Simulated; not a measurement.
# N2Zn2Li2, a composed functional: a self-consistent calculation at fixed positions

Program: an electronic-structure code (development build), plane waves with its own PAW datasets. The cell is a slab in vacuum. It was generated, and needn't be a real material.

## Input

Lengths are in Å, energies in eV and positions fractional. Keys for the starting density, mixing and convergence are left out.

```yaml
crystal:
  lattice:
    - [3.493643, 0.0, 0.0]
    - [1.778795, 3.014238, 0.0]
    - [0.0, 0.0, 21.14709228]
  atoms:
    - { symbol: "N", position: [0.178098, 0.111028, 0.43073177] }
    - { symbol: "N", position: [0.515672, 0.434743, 0.56331018] }
    - { symbol: Zn, position: [0.820853, 0.819328, 0.40194651] }
    - { symbol: Zn, position: [0.193996, 0.133797, 0.5274367] }
    - { symbol: Li, position: [0.534787, 0.52028, 0.47794616] }
    - { symbol: Li, position: [0.737079, 0.835645, 0.59805349] }
kpoints:
  mp_grid: { grid: [6, 6, 1], shift: [0.0, 0.0, 0.0] }
magnetization:
  spin_polarized: false
scf:
  occupations: { method: gaussian, width: 0.0277 }
  lower_state_search: "off"
hamiltonian:
  pseudopotentials: { kind: paw }
  xc:
    exchange: { pbe: { weight: 1.0, kappa: 0.914, mu: 0.2166 } }
    correlation: pbesol
efield:
  axis: 3
  dipole_correction: true
basis:
  ecutwfc: 420
```

## Result

- Free energy: -7829.8905 eV per cell, -1304.9818 eV per atom (its zero depends on the PAW datasets)
- Energy extrapolated to zero smearing: -7829.8904 eV per cell
- Valence electrons: 40
- k-points at the start of the run: 20
- Spin: not polarised

Electrons near each atom are the smooth valence density's integral over a sphere (radii in Å: N 1.02, Zn 1.40, Li 1.40). The spheres may overlap, only waves up to 11 Å⁻¹ are summed, and the values aren't ionic charges.

| Atom | Electrons |
|---|---|
| N 1 | 4.78 |
| N 2 | 4.79 |
| Zn 3 | 11.37 |
| Zn 4 | 11.76 |
| Li 5 | 4.11 |
| Li 6 | 3.24 |

Long-wave Fourier components of the smooth valence density, as its integral over the cell times exp(-iG·r), in electrons:

| h k l | d, Å | Re | Im |
|---|---|---|---|
| 0 0 1 | 21.147 | -35.9 | -3.69 |
| 0 0 2 | 10.573 | 25.1 | 5.31 |
| 0 0 3 | 7.049 | -11.4 | -3.78 |
| 0 0 4 | 5.287 | -0.78 | -0.52 |
| 0 0 5 | 4.229 | 8.16 | 6.02 |
| 0 0 6 | 3.525 | -9.78 | -10.8 |
| 1 1 0 | 3.037 | -6.61 | -3.16 |
| 0 0 7 | 3.021 | 6.75 | 13.3 |
| 0 1 0 | 3.014 | 7.65 | -0.53 |
| 1 0 0 | 3.009 | 2.46 | -0.90 |
| 1 1 1 | 3.006 | 8.06 | 7.02 |
| 1 1 -1 | 3.006 | 2.88 | 1.20 |
| 0 1 1 | 2.984 | -2.56 | -0.91 |
| 0 1 -1 | 2.984 | -10.9 | 4.43 |

This state isn't known to be the ground state.
